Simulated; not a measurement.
# GeO4, r2SCAN: a self-consistent calculation at fixed positions

Program: an electronic-structure code (development build), plane waves with its own PAW datasets. The system is an isolated atom, molecule or cluster in a periodic box.

## Input

Lengths are in Å, energies in eV and positions fractional. Keys for the starting density, mixing and convergence are left out.

```yaml
crystal:
  lattice:
    - [11.056352, 0.0, 0.0]
    - [0.0, 11.323188, 0.0]
    - [0.0, 0.0, 10.869267]
  atoms:
    - { symbol: Ge, position: [0.461178432, 0.481387515, 0.466023317] }
    - { symbol: O, position: [0.383780532, 0.374736569, 0.393087604] }
    - { symbol: O, position: [0.391499172, 0.489112874, 0.609613756] }
    - { symbol: O, position: [0.460379322, 0.625263431, 0.390386244] }
    - { symbol: O, position: [0.616219468, 0.449063606, 0.514518244] }
kpoints:
  mp_grid: { grid: [1, 1, 1], shift: [0.0, 0.0, 0.0] }
magnetization:
  spin_polarized: false
scf:
  occupations: { method: gaussian, width: 0.0537 }
  lower_state_search: "off"
hamiltonian:
  pseudopotentials: { kind: paw }
  xc: r2scan
basis:
  ecutwfc: 500
```

## Result

- Free energy: -6561.7538 eV per cell, -1312.3508 eV per atom (its zero depends on the PAW datasets)
- Energy extrapolated to zero smearing: -6561.7143 eV per cell
- Valence electrons: 38
- k-points at the start of the run: 1
- Spin: not polarised

Electrons near each atom are the smooth valence density's integral over a sphere (radii in Å: Ge 1.40, O 0.95). The spheres may overlap, only waves up to 11 Å⁻¹ are summed, and the values aren't ionic charges.

| Atom | Electrons |
|---|---|
| Ge 1 | 14.90 |
| O 2 | 5.49 |
| O 3 | 5.40 |
| O 4 | 5.35 |
| O 5 | 5.34 |

Long-wave Fourier components of the smooth valence density, as its integral over the cell times exp(-iG·r), in electrons:

| h k l | d, Å | Re | Im |
|---|---|---|---|
| 0 1 0 | 11.323 | -33.0 | -3.82 |
| 1 0 0 | 11.056 | -31.9 | -8.41 |
| 0 0 1 | 10.869 | -32.5 | -5.92 |
| 1 1 0 | 7.911 | 26.6 | 8.92 |
| 1 -1 0 | 7.911 | 28.9 | 4.59 |
| 0 1 1 | 7.841 | 28.7 | 7.22 |
| 0 1 -1 | 7.841 | 28.4 | 0.03 |
| 1 0 1 | 7.751 | 25.4 | 11.7 |
| 1 0 -1 | 7.751 | 29.4 | 0.47 |
| 1 1 1 | 6.396 | -23.1 | -9.66 |
| 1 1 -1 | 6.396 | -23.8 | -4.57 |
| 1 -1 1 | 6.396 | -23.2 | -7.36 |
| 1 -1 -1 | 6.396 | -26.5 | 2.09 |
| 0 2 0 | 5.662 | 21.4 | 6.85 |

This state isn't known to be the ground state.
